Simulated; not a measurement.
# KAg2Se2, a composed functional: a self-consistent calculation at fixed positions

Program: an electronic-structure code (development build), plane waves with its own PAW datasets. The cell is a known structure type with other elements put in, then strained and with its atoms displaced. It was generated, and needn't be a real material.

## Input

Lengths are in Å, energies in eV and positions fractional. Keys for the starting density, mixing and convergence are left out.

```yaml
crystal:
  lattice:
    - [4.568257, 0.042958, 0.015927]
    - [-2.246926, 3.962455, -0.022103]
    - [0.026125, -0.026778, 7.45149]
  atoms:
    - { symbol: K, position: [0.006079, 0.002747, 0.020003] }
    - { symbol: Ag, position: [0.350149, 0.654693, 0.647132] }
    - { symbol: Ag, position: [0.652525, 0.304041, 0.359122] }
    - { symbol: Se, position: [0.35073, 0.693342, 0.246515] }
    - { symbol: Se, position: [0.700854, 0.367163, 0.712605] }
kpoints:
  mp_grid: { grid: [5, 5, 3], shift: [0.0, 0.0, 0.5] }
magnetization:
  spin_polarized: false
scf:
  occupations: { method: fermi_dirac }
  lower_state_search: "off"
hamiltonian:
  pseudopotentials: { kind: paw }
  xc:
    exchange: { pbe: { weight: 1.0, kappa: 0.611, mu: 0.1778 } }
    correlation: { pbe: { weight: 1.0, beta: 0.0704 } }
basis:
  ecutwfc: 420
```

## Result

- Free energy: -27520.8062 eV per cell, -5504.1612 eV per atom (its zero depends on the PAW datasets)
- Energy extrapolated to zero smearing: -27520.7412 eV per cell
- Valence electrons: 79
- k-points at the start of the run: 38
- Spin: not polarised

Electrons near each atom are the smooth valence density's integral over a sphere (radii in Å: K 1.40, Ag 1.40, Se 1.40). The spheres may overlap, only waves up to 11 Å⁻¹ are summed, and the values aren't ionic charges.

| Atom | Electrons |
|---|---|
| K 1 | 7.86 |
| Ag 2 | 17.95 |
| Ag 3 | 17.97 |
| Se 4 | 14.92 |
| Se 5 | 14.95 |

Long-wave Fourier components of the smooth valence density, as its integral over the cell times exp(-iG·r), in electrons:

| h k l | d, Å | Re | Im |
|---|---|---|---|
| 0 0 1 | 7.451 | -17.1 | -1.01 |
| 1 0 0 | 3.995 | -22.4 | 1.74 |
| 0 1 0 | 3.983 | -20.0 | 0.67 |
| 1 -1 0 | 3.931 | -20.6 | 1.40 |
| 0 0 2 | 3.726 | -24.3 | -7.31 |
| 1 0 1 | 3.525 | 13.5 | -1.04 |
| 0 1 -1 | 3.523 | 14.7 | 10.7 |
| 1 0 -1 | 3.517 | 19.2 | -5.98 |
| 0 1 1 | 3.502 | 15.4 | -3.41 |
| 1 -1 1 | 3.491 | 15.5 | 4.32 |
| 1 -1 -1 | 3.463 | 14.0 | -0.75 |
| 0 1 -2 | 2.731 | -0.47 | -8.00 |
| 1 0 2 | 2.728 | 1.91 | 0.64 |
| 1 0 -2 | 2.721 | 30.9 | -0.46 |

This state isn't known to be the ground state.
